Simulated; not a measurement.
# Cs2La2Cd2Ge6, a composed functional: a self-consistent calculation at fixed positions

Program: an electronic-structure code (development build), plane waves with its own PAW datasets. The cell is a known structure type with other elements put in, at an estimated volume, with no exact symmetry. It was generated, and needn't be a real material.

## Input

Lengths are in Å, energies in eV and positions fractional. Keys for the starting density, mixing and convergence are left out.

```yaml
crystal:
  lattice:
    - [4.16718318, -0.00720939, 0.01694236]
    - [2.09656789, -7.61215683, 0.06504234]
    - [-0.0444387, 0.08242747, -10.77700871]
  atoms:
    - { symbol: Cs, position: [0.743148, 0.502255, 0.732487] }
    - { symbol: Cs, position: [0.275099, 0.50347, 0.264186] }
    - { symbol: La, position: [0.053181, 0.999107, 0.488402] }
    - { symbol: La, position: [0.951257, 0.999769, 0.001288] }
    - { symbol: Cd, position: [0.48284, 0.07431, 0.765718] }
    - { symbol: Cd, position: [0.561365, 0.92795, 0.246607] }
    - { symbol: Ge, position: [0.079932, 0.871146, 0.745304] }
    - { symbol: Ge, position: [0.919838, 0.1554, 0.245568] }
    - { symbol: Ge, position: [0.322193, 0.254245, 0.519655] }
    - { symbol: Ge, position: [0.639685, 0.764894, 0.027381] }
    - { symbol: Ge, position: [0.560881, 0.739916, 0.453335] }
    - { symbol: Ge, position: [0.371001, 0.278689, 0.943966] }
kpoints:
  mp_grid: { grid: [5, 3, 2], shift: [0.0, 0.0, 0.0] }
magnetization:
  spin_polarized: false
scf:
  occupations: { method: fermi_dirac }
  lower_state_search: "off"
hamiltonian:
  pseudopotentials: { kind: paw }
  xc: { exchange: { rpw86: 0.27, pbe: 0.73 }, correlation: pbe }
basis:
  ecutwfc: 420
```

## Result

- Free energy: -66252.7422 eV per cell, -5521.0618 eV per atom (its zero depends on the PAW datasets)
- Energy extrapolated to zero smearing: -66252.5632 eV per cell
- Valence electrons: 164
- k-points at the start of the run: 16
- Spin: not polarised

Electrons near each atom are the smooth valence density's integral over a sphere (radii in Å: Cs 1.40, La 1.40, Cd 1.40, Ge 1.40). The spheres may overlap, only waves up to 11 Å⁻¹ are summed, and the values aren't ionic charges.

| Atom | Electrons |
|---|---|
| Cs 1 | 6.70 |
| Cs 2 | 6.72 |
| La 3 | 8.56 |
| La 4 | 8.50 |
| Cd 5 | 19.01 |
| Cd 6 | 18.94 |
| Ge 7 | 12.91 |
| Ge 8 | 12.87 |
| Ge 9 | 12.81 |
| Ge 10 | 12.92 |
| Ge 11 | 12.91 |
| Ge 12 | 12.81 |

Long-wave Fourier components of the smooth valence density, as its integral over the cell times exp(-iG·r), in electrons:

| h k l | d, Å | Re | Im |
|---|---|---|---|
| 0 0 1 | 10.776 | 0.35 | -0.82 |
| 0 1 0 | 7.608 | 51.1 | -1.12 |
| 0 1 -1 | 6.260 | -4.62 | -0.06 |
| 0 1 1 | 6.171 | 11.3 | -0.09 |
| 0 0 2 | 5.388 | -12.4 | 9.62 |
| 0 1 -2 | 4.428 | -25.3 | 1.27 |
| 0 1 2 | 4.366 | -17.9 | 2.21 |
| 1 1 0 | 4.022 | -26.6 | -0.16 |
| 1 0 0 | 4.016 | -30.2 | -1.23 |
| 0 2 0 | 3.804 | -8.51 | 5.38 |
| 1 1 -1 | 3.783 | 9.90 | 11.4 |
| 1 0 -1 | 3.768 | -16.8 | 10.4 |
| 1 0 1 | 3.758 | 14.5 | 10.4 |
| 1 1 1 | 3.754 | -17.6 | 10.8 |

This state isn't known to be the ground state.
